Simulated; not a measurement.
# V2O4, PBE0: a self-consistent calculation at fixed positions

Program: an electronic-structure code (development build), plane waves with its own PAW datasets. The cell is a known structure type with other elements put in, at an estimated volume. It was generated, and needn't be a real material.

## Input

Lengths are in Å, energies in eV and positions fractional. Keys for the starting density, mixing and convergence are left out.

```yaml
crystal:
  lattice:
    - [4.704727, 0.0, 0.0]
    - [0.0, 4.704727, 0.0]
    - [0.0, 0.0, 2.942942]
  atoms:
    - { symbol: V, position: [0.0, 0.0, 0.0], spin: 2.0 }
    - { symbol: V, position: [0.5, 0.5, 0.5], spin: -2.0 }
    - { symbol: O, position: [0.2924, 0.2924, 0.0] }
    - { symbol: O, position: [0.2076, 0.7924, 0.5] }
    - { symbol: O, position: [0.7076, 0.7076, 0.0] }
    - { symbol: O, position: [0.7924, 0.2076, 0.5] }
kpoints:
  mp_grid: { grid: [4, 4, 6], shift: [0, 0, 0] }
magnetization:
  spin_polarized: true
scf:
  occupations: { method: fermi_dirac }
hamiltonian:
  pseudopotentials: { kind: paw }
  xc: pbe0
basis:
  ecutwfc: 420
```

## Result

- Free energy: -8095.8717 eV per cell, -1349.3119 eV per atom (its zero depends on the PAW datasets)
- Energy extrapolated to zero smearing: -8095.8717 eV per cell
- Valence electrons: 50
- k-points at the start of the run: 28
- Spin: collinear
- Total spin moment of the cell: about 0.0 μB

Electrons near each atom are the smooth valence density's integral over a sphere (radii in Å: V 1.40, O 0.95). The spheres may overlap, only waves up to 11 Å⁻¹ are summed, and the values aren't ionic charges. The spin moments are the program's own, from other spheres that don't overlap.

| Atom | Electrons | Spin moment, μB |
|---|---|---|
| V 1 | 12.68 | 0.83 |
| V 2 | 12.68 | -0.83 |
| O 3 | 5.72 | -0.03 |
| O 4 | 5.72 | 0.03 |
| O 5 | 5.72 | -0.03 |
| O 6 | 5.72 | 0.03 |

Long-wave Fourier components of the smooth valence density, as its integral over the cell times exp(-iG·r), in electrons:

| h k l | d, Å | Re | Im |
|---|---|---|---|
| 1 1 0 | 3.327 | 18.5 | 0.00 |
| 1 -1 0 | 3.327 | 18.5 | 0.00 |
| 0 1 1 | 2.495 | 9.84 | 0.00 |
| 0 1 -1 | 2.495 | 9.84 | 0.00 |
| 1 0 1 | 2.495 | 9.84 | 0.00 |
| 1 0 -1 | 2.495 | 9.84 | 0.00 |
| 0 2 0 | 2.352 | 0.70 | 0.00 |
| 2 0 0 | 2.352 | 0.70 | 0.00 |
| 1 1 1 | 2.204 | -12.7 | 0.00 |
| 1 1 -1 | 2.204 | -12.7 | 0.00 |
| 1 -1 1 | 2.204 | 12.7 | 0.00 |
| 1 -1 -1 | 2.204 | 12.7 | 0.00 |
| 1 2 0 | 2.104 | 6.49 | 0.00 |
| 1 -2 0 | 2.104 | -6.49 | 0.00 |

This state isn't known to be the ground state. A hybrid can settle in a wrong state on a partly filled d or f shell, so these values are doubtful.
